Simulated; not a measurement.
# Pt4Na2Ru4Sc2, PBE: a self-consistent calculation at fixed positions

Program: an electronic-structure code (development build), plane waves with its own PAW datasets. The cell is a stack of two films. It was generated, and needn't be a real material.

## Input

Lengths are in Å, energies in eV and positions fractional. Keys for the starting density, mixing and convergence are left out.

```yaml
crystal:
  lattice:
    - [5.143311, 0.007524, -0.010232]
    - [2.565139, -4.458758, -0.014916]
    - [-0.018079, 0.019993, 9.08524]
  atoms:
    - { symbol: Pt, position: [0.918116, 0.94962, 0.380329] }
    - { symbol: Pt, position: [0.026785, 0.415856, 0.421837] }
    - { symbol: Pt, position: [0.805701, 0.764078, 0.147582] }
    - { symbol: Pt, position: [0.474362, 0.888801, 0.359063] }
    - { symbol: Na, position: [0.432937, 0.477678, 0.218058] }
    - { symbol: Na, position: [0.102567, 0.163415, 0.101596] }
    - { symbol: Ru, position: [0.590934, 0.801552, 0.886615] }
    - { symbol: Ru, position: [0.702057, 0.167173, 0.895058] }
    - { symbol: Ru, position: [0.497575, 0.490146, 0.65577] }
    - { symbol: Ru, position: [0.231407, 0.678932, 0.925686] }
    - { symbol: Sc, position: [0.831656, 0.910365, 0.635798] }
    - { symbol: Sc, position: [0.107859, 0.261319, 0.727895] }
kpoints:
  mp_grid: { grid: [4, 4, 2], shift: [0.0, 0.0, 0.0] }
magnetization:
  spin_polarized: false
scf:
  occupations: { method: fermi_dirac }
  lower_state_search: "off"
hamiltonian:
  pseudopotentials: { kind: paw }
  xc: pbe
basis:
  ecutwfc: 420
```

## Result

- Free energy: -80849.4647 eV per cell, -6737.4554 eV per atom (its zero depends on the PAW datasets)
- Energy extrapolated to zero smearing: -80849.2922 eV per cell
- Valence electrons: 176
- k-points at the start of the run: 20
- Spin: not polarised

Electrons near each atom are the smooth valence density's integral over a sphere (radii in Å: Pt 1.40, Na 1.40, Ru 1.40, Sc 1.40). The spheres may overlap, only waves up to 11 Å⁻¹ are summed, and the values aren't ionic charges.

| Atom | Electrons |
|---|---|
| Pt 1 | 17.31 |
| Pt 2 | 17.01 |
| Pt 3 | 17.19 |
| Pt 4 | 17.22 |
| Na 5 | 8.57 |
| Na 6 | 8.57 |
| Ru 7 | 15.61 |
| Ru 8 | 15.49 |
| Ru 9 | 15.03 |
| Ru 10 | 15.31 |
| Sc 11 | 9.96 |
| Sc 12 | 9.60 |

Long-wave Fourier components of the smooth valence density, as its integral over the cell times exp(-iG·r), in electrons:

| h k l | d, Å | Re | Im |
|---|---|---|---|
| 0 0 1 | 9.085 | 0.93 | -3.71 |
| 0 0 2 | 4.543 | -4.24 | 28.8 |
| 0 1 0 | 4.463 | 8.34 | 20.6 |
| 1 0 0 | 4.462 | 1.36 | 16.1 |
| 1 1 0 | 4.451 | -4.16 | 8.50 |
| 0 1 -1 | 4.012 | -9.47 | 17.8 |
| 1 0 -1 | 4.007 | -11.6 | 15.1 |
| 1 1 -1 | 4.006 | 9.76 | -14.6 |
| 1 0 1 | 4.003 | -11.3 | -12.1 |
| 0 1 1 | 3.998 | 13.6 | 0.04 |
| 1 1 1 | 3.988 | 2.36 | 21.9 |
| 0 1 -2 | 3.190 | 11.4 | -15.8 |
| 1 1 -2 | 3.188 | -4.13 | 3.11 |
| 1 0 -2 | 3.185 | 11.7 | 2.54 |

This state isn't known to be the ground state.
